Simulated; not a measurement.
# Ir2Y2O4, r2SCAN with spin-orbit coupling: a self-consistent calculation at fixed positions

Program: an electronic-structure code (development build), plane waves with its own PAW datasets. The cell is a known structure type with other elements put in, at an estimated volume. It was generated, and needn't be a real material.

## Input

Lengths are in Å, energies in eV and positions fractional. Keys for the starting density, mixing and convergence are left out.

```yaml
crystal:
  lattice:
    - [1.721493, 2.98171, 0.0]
    - [-1.721493, 2.98171, 0.0]
    - [0.0, 0.0, 11.902898]
  atoms:
    - { symbol: Ir, position: [0.3333, 0.3334, 0.25], spin: 1, spin_axis: [0.0, 0.0, 1.0] }
    - { symbol: Ir, position: [0.6666, 0.6667, 0.75], spin: -1, spin_axis: [0.0, 0.0, 1.0] }
    - { symbol: "Y", position: [0.0, 0.0, 0.0] }
    - { symbol: "Y", position: [0.0, 0.0, 0.5] }
    - { symbol: O, position: [0.3333, 0.3334, 0.0816] }
    - { symbol: O, position: [0.6666, 0.6667, 0.5816] }
    - { symbol: O, position: [0.3333, 0.3334, 0.4184] }
    - { symbol: O, position: [0.6667, 0.6667, 0.9184] }
kpoints:
  mp_grid: { grid: [6, 6, 2], shift: [0.0, 0.0, 0.5] }
magnetization:
  noncollinear: true
  spin_orbit: true
scf:
  occupations: { method: gaussian, width: 0.0248 }
hamiltonian:
  pseudopotentials: { kind: paw_fr }
  xc: r2scan
basis:
  ecutwfc: 500
```

## Result

- Free energy: -33837.5178 eV per cell, -4229.6897 eV per atom (its zero depends on the PAW datasets)
- Energy extrapolated to zero smearing: -33837.5175 eV per cell
- Valence electrons: 80
- k-points at the start of the run: 72
- Spin: spinor wavefunctions
- Total spin moment of the cell: about (0.0, 0.0, 0.0) μB

Electrons near each atom are the smooth valence density's integral over a sphere (radii in Å: Ir 1.40, Y 1.40, O 0.95). The spheres may overlap, only waves up to 11 Å⁻¹ are summed, and the values aren't ionic charges. The spin moments are the program's own, under a smooth weight round each atom that overlaps its neighbours', so an atom can show some of a neighbour's spin and they needn't add up to the total.

| Atom | Electrons | Spin moment (x, y, z), μB |
|---|---|---|
| Ir 1 | 15.72 | 0.00, 0.00, 0.67 |
| Ir 2 | 15.72 | 0.00, 0.00, -0.67 |
| Y 3 | 9.21 | 0.00, 0.00, 0.00 |
| Y 4 | 9.21 | 0.00, 0.00, 0.00 |
| O 5 | 5.84 | 0.00, 0.00, 0.12 |
| O 6 | 5.84 | 0.00, 0.00, -0.12 |
| O 7 | 5.84 | 0.00, 0.00, 0.12 |
| O 8 | 5.84 | 0.00, 0.00, -0.12 |

Long-wave Fourier components of the smooth valence density, as its integral over the cell times exp(-iG·r), in electrons:

| h k l | d, Å | Re | Im |
|---|---|---|---|
| 0 0 2 | 5.951 | -0.29 | 0.00 |
| 0 1 0 | 2.982 | -8.28 | 0.01 |
| 1 0 0 | 2.982 | -8.28 | 0.00 |
| 1 1 0 | 2.982 | -8.27 | 0.00 |
| 0 0 4 | 2.976 | 22.5 | 0.00 |
| 0 1 1 | 2.892 | -23.8 | 0.01 |
| 0 1 -1 | 2.892 | 23.8 | -0.01 |
| 1 0 1 | 2.892 | -23.8 | -0.01 |
| 1 0 -1 | 2.892 | 23.8 | 0.01 |
| 1 1 1 | 2.892 | 23.8 | 0.00 |
| 1 1 -1 | 2.892 | -23.8 | 0.00 |
| 0 1 2 | 2.666 | 13.5 | 0.00 |
| 0 1 -2 | 2.666 | 13.5 | 0.00 |
| 1 0 2 | 2.666 | 13.5 | 0.00 |

This state isn't known to be the ground state.
